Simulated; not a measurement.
# Sb8Mg8Cu8, a composed functional: a self-consistent calculation at fixed positions

Program: an electronic-structure code (development build), plane waves with its own PAW datasets. The cell is strained, with displaced atoms. It was generated, and needn't be a real material.

## Input

Lengths are in Å, energies in eV and positions fractional. Keys for the starting density, mixing and convergence are left out.

```yaml
crystal:
  lattice:
    - [-3.25804, 6.286545, 3.1826]
    - [6.293771, 0.109081, 5.924729]
    - [6.175867, 6.002947, 0.226985]
  atoms:
    - { symbol: Sb, position: [0.998076, 0.008282, 0.004095] }
    - { symbol: Sb, position: [0.003796, 0.98431, 0.512089] }
    - { symbol: Sb, position: [0.993277, 0.488794, 0.99346] }
    - { symbol: Sb, position: [0.998014, 0.493144, 0.493146] }
    - { symbol: Sb, position: [0.49661, 0.766817, 0.997365] }
    - { symbol: Sb, position: [0.507784, 0.758071, 0.491104] }
    - { symbol: Sb, position: [0.507786, 0.256194, 0.002544] }
    - { symbol: Sb, position: [0.513219, 0.244227, 0.496707] }
    - { symbol: Mg, position: [0.247871, 0.374061, 0.245971] }
    - { symbol: Mg, position: [0.243149, 0.374589, 0.752671] }
    - { symbol: Mg, position: [0.253552, 0.895477, 0.230947] }
    - { symbol: Mg, position: [0.25393, 0.87275, 0.739205] }
    - { symbol: Mg, position: [0.759836, 0.127809, 0.233696] }
    - { symbol: Mg, position: [0.746716, 0.125458, 0.745057] }
    - { symbol: Mg, position: [0.749375, 0.624383, 0.246074] }
    - { symbol: Mg, position: [0.757404, 0.626695, 0.747158] }
    - { symbol: Cu, position: [0.140317, 0.188836, 0.127611] }
    - { symbol: Cu, position: [0.131464, 0.18017, 0.616926] }
    - { symbol: Cu, position: [0.128803, 0.682853, 0.126956] }
    - { symbol: Cu, position: [0.124463, 0.694777, 0.619513] }
    - { symbol: Cu, position: [0.618039, 0.95631, 0.120213] }
    - { symbol: Cu, position: [0.61707, 0.93408, 0.630501] }
    - { symbol: Cu, position: [0.625892, 0.442351, 0.117723] }
    - { symbol: Cu, position: [0.62064, 0.415567, 0.636212] }
kpoints:
  mp_grid: { grid: [3, 3, 3], shift: [0.0, 0.5, 0.0] }
magnetization:
  spin_polarized: false
scf:
  occupations: { method: fermi_dirac }
  lower_state_search: "off"
hamiltonian:
  pseudopotentials: { kind: paw }
  xc:
    exchange: { pbe: { weight: 1.0, kappa: 0.66, mu: 0.1296 } }
    correlation: pbe
basis:
  ecutwfc: 420
```

## Result

- Free energy: -119194.9524 eV per cell, -4966.4563 eV per atom (its zero depends on the PAW datasets)
- Energy extrapolated to zero smearing: -119194.8912 eV per cell
- Valence electrons: 352
- k-points at the start of the run: 14
- Spin: not polarised

Electrons near each atom are the smooth valence density's integral over a sphere (radii in Å: Sb 1.40, Mg 1.40, Cu 1.40). The spheres may overlap, only waves up to 11 Å⁻¹ are summed, and the values aren't ionic charges.

| Atom | Electrons |
|---|---|
| Sb 1 | 13.25 |
| Sb 2 | 13.31 |
| Sb 3 | 13.29 |
| Sb 4 | 13.25 |
| Sb 5 | 13.29 |
| Sb 6 | 13.24 |
| Sb 7 | 13.38 |
| Sb 8 | 13.30 |
| Mg 9 | 9.06 |
| Mg 10 | 9.01 |
| Mg 11 | 9.09 |
| Mg 12 | 9.10 |
| Mg 13 | 9.08 |
| Mg 14 | 9.11 |
| Mg 15 | 8.98 |
| Mg 16 | 9.07 |
| Cu 17 | 18.83 |
| Cu 18 | 18.75 |
| Cu 19 | 18.74 |
| Cu 20 | 18.85 |
| Cu 21 | 18.90 |
| Cu 22 | 18.86 |
| Cu 23 | 18.81 |
| Cu 24 | 18.77 |

Long-wave Fourier components of the smooth valence density, as the integral over the cell of the density times exp(-iG·r), in electrons:

| h k l | d, Å | Re | Im |
|---|---|---|---|
| 0 1 1 | 7.501 | -3.65 | -2.26 |
| 1 0 0 | 7.307 | -2.59 | -0.74 |
| 0 1 0 | 7.073 | 5.02 | -4.91 |
| 0 0 1 | 6.780 | 2.48 | 0.54 |
| 1 0 1 | 6.102 | -5.90 | 0.98 |
| 1 -1 0 | 5.699 | -6.66 | -4.94 |
| 1 1 1 | 5.697 | -1.64 | 1.29 |
| 1 -1 -1 | 4.869 | -2.23 | 3.54 |
| 1 1 0 | 4.630 | -2.06 | -0.30 |
| 0 2 1 | 4.313 | -0.08 | -6.58 |
| 1 0 -1 | 4.299 | -0.10 | 2.24 |
| 1 1 2 | 4.135 | 3.36 | -7.44 |
| 0 1 2 | 4.115 | -0.92 | -9.25 |
| 1 -1 1 | 3.988 | 0.41 | 1.43 |

This state isn't known to be the ground state.
